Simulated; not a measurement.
# HoClO4Bi2, PBE: a self-consistent calculation at fixed positions

Program: an electronic-structure code (development build), plane waves with its own PAW datasets. The cell is strained, with displaced atoms. It was generated, and needn't be a real material.

## Input

Lengths are in Å, energies in eV and positions fractional. Keys for the starting density, mixing and convergence are left out.

```yaml
crystal:
  lattice:
    - [3.836755, -0.029319, 0.048411]
    - [-0.029319, 3.953459, -0.070531]
    - [0.111742, -0.162801, 9.044535]
  atoms:
    - { symbol: Ho, position: [0.003366, 0.00175, 0.995053] }
    - { symbol: Cl, position: [0.994457, 0.005782, 0.501095] }
    - { symbol: O, position: [0.493831, 0.991986, 0.849514] }
    - { symbol: O, position: [0.010139, 0.498102, 0.852084] }
    - { symbol: O, position: [0.512377, 0.00449, 0.156919] }
    - { symbol: O, position: [0.002226, 0.506071, 0.151641] }
    - { symbol: Bi, position: [0.501746, 0.504115, 0.716137] }
    - { symbol: Bi, position: [0.501247, 0.495999, 0.279286] }
kpoints:
  mp_grid: { grid: [5, 5, 2], shift: [0.0, 0.0, 0.0] }
magnetization:
  spin_polarized: false
scf:
  occupations: { method: fermi_dirac }
  lower_state_search: "off"
hamiltonian:
  pseudopotentials: { kind: paw }
  xc: pbe
basis:
  ecutwfc: 420
```

## Result

- Free energy: -39464.1315 eV per cell, -4933.0164 eV per atom (its zero depends on the PAW datasets)
- Energy extrapolated to zero smearing: -39463.7984 eV per cell
- Valence electrons: 82
- k-points at the start of the run: 26
- Spin: not polarised

Electrons near each atom are the smooth valence density's integral over a sphere (radii in Å: Ho 1.40, Cl 1.28, O 0.95, Bi 1.40). The spheres may overlap, only waves up to 11 Å⁻¹ are summed, and the values aren't ionic charges.

| Atom | Electrons |
|---|---|
| Ho 1 | 18.95 |
| Cl 2 | 6.18 |
| O 3 | 5.66 |
| O 4 | 5.66 |
| O 5 | 5.66 |
| O 6 | 5.66 |
| Bi 7 | 12.65 |
| Bi 8 | 12.71 |

Long-wave Fourier components of the smooth valence density, as the integral over the cell of the density times exp(-iG·r), in electrons:

| h k l | d, Å | Re | Im |
|---|---|---|---|
| 0 0 1 | 9.038 | 21.3 | 0.34 |
| 0 0 2 | 4.519 | -5.00 | 0.64 |
| 0 1 0 | 3.951 | 0.90 | -0.09 |
| 1 0 0 | 3.836 | 0.95 | -0.18 |
| 0 1 -1 | 3.669 | 14.9 | -0.38 |
| 0 1 1 | 3.574 | 13.7 | 0.63 |
| 1 0 1 | 3.562 | 15.2 | -0.05 |
| 1 0 -1 | 3.500 | 13.9 | -1.21 |
| 0 1 -2 | 3.028 | 31.3 | -1.59 |
| 0 0 3 | 3.013 | 1.43 | 2.57 |
| 1 0 2 | 2.960 | 32.2 | 0.81 |
| 0 1 2 | 2.924 | 30.3 | 0.88 |
| 1 0 -2 | 2.889 | 30.0 | -1.34 |
| 1 -1 0 | 2.772 | 13.2 | 0.45 |

This state isn't known to be the ground state. Spin polarisation was switched off, and a magnetic state may lie much lower.
